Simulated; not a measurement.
# SrB6, PBE: a self-consistent calculation at fixed positions

Program: an electronic-structure code (development build), plane waves with its own PAW datasets. The cell is a slab in vacuum. It was generated, and needn't be a real material.

## Input

Lengths are in Å, energies in eV and positions fractional. Keys for the starting density, mixing and convergence are left out.

```yaml
crystal:
  lattice:
    - [4.188795, 0.0, 0.0]
    - [-0.003163, 4.17526, 0.0]
    - [0.0, 0.0, 15.088407]
  atoms:
    - { symbol: Sr, position: [0.98568, 0.973642, 0.165511] }
    - { symbol: B, position: [0.496516, 0.194216, 0.037062] }
    - { symbol: B, position: [0.492376, 0.772131, 0.04453] }
    - { symbol: B, position: [0.462339, 0.468931, 0.218597] }
    - { symbol: B, position: [0.491648, 0.477726, 0.13512] }
    - { symbol: B, position: [0.179364, 0.557962, 0.038028] }
    - { symbol: B, position: [0.773869, 0.48542, 0.031888] }
kpoints:
  mp_grid: { grid: [4, 4, 1], shift: [0.5, 0.0, 0.0] }
magnetization:
  spin_polarized: false
scf:
  occupations: { method: fermi_dirac }
  lower_state_search: "off"
hamiltonian:
  pseudopotentials: { kind: paw }
  xc: pbe
basis:
  ecutwfc: 420
```

## Result

- Free energy: -4472.6671 eV per cell, -638.9524 eV per atom (its zero depends on the PAW datasets)
- Energy extrapolated to zero smearing: -4472.5888 eV per cell
- Valence electrons: 28
- k-points at the start of the run: 8
- Spin: not polarised

Electrons near each atom are the smooth valence density's integral over a sphere (radii in Å: Sr 1.40, B 1.15). The spheres may overlap, only waves up to 11 Å⁻¹ are summed, and the values aren't ionic charges.

| Atom | Electrons |
|---|---|
| Sr 1 | 8.07 |
| B 2 | 2.97 |
| B 3 | 3.39 |
| B 4 | 3.10 |
| B 5 | 3.75 |
| B 6 | 3.08 |
| B 7 | 3.21 |

Long-wave Fourier components of the smooth valence density, as its integral over the cell times exp(-iG·r), in electrons:

| h k l | d, Å | Re | Im |
|---|---|---|---|
| 0 0 1 | 15.088 | 18.6 | -16.0 |
| 0 0 2 | 7.544 | 2.50 | -15.9 |
| 0 0 3 | 5.029 | -3.57 | -5.60 |
| 1 0 0 | 4.189 | -0.68 | 0.01 |
| 0 1 0 | 4.175 | -0.79 | 1.01 |
| 1 0 1 | 4.036 | -1.40 | -0.84 |
| 1 0 -1 | 4.036 | -1.06 | 1.30 |
| 0 1 1 | 4.024 | -0.79 | -0.23 |
| 0 1 -1 | 4.024 | -1.80 | 2.01 |
| 0 0 4 | 3.772 | 0.43 | 0.85 |
| 1 0 2 | 3.662 | -2.88 | -0.83 |
| 1 0 -2 | 3.662 | -3.08 | 1.51 |
| 0 1 2 | 3.653 | -2.15 | -0.97 |
| 0 1 -2 | 3.653 | -3.91 | 1.78 |

This state isn't known to be the ground state.
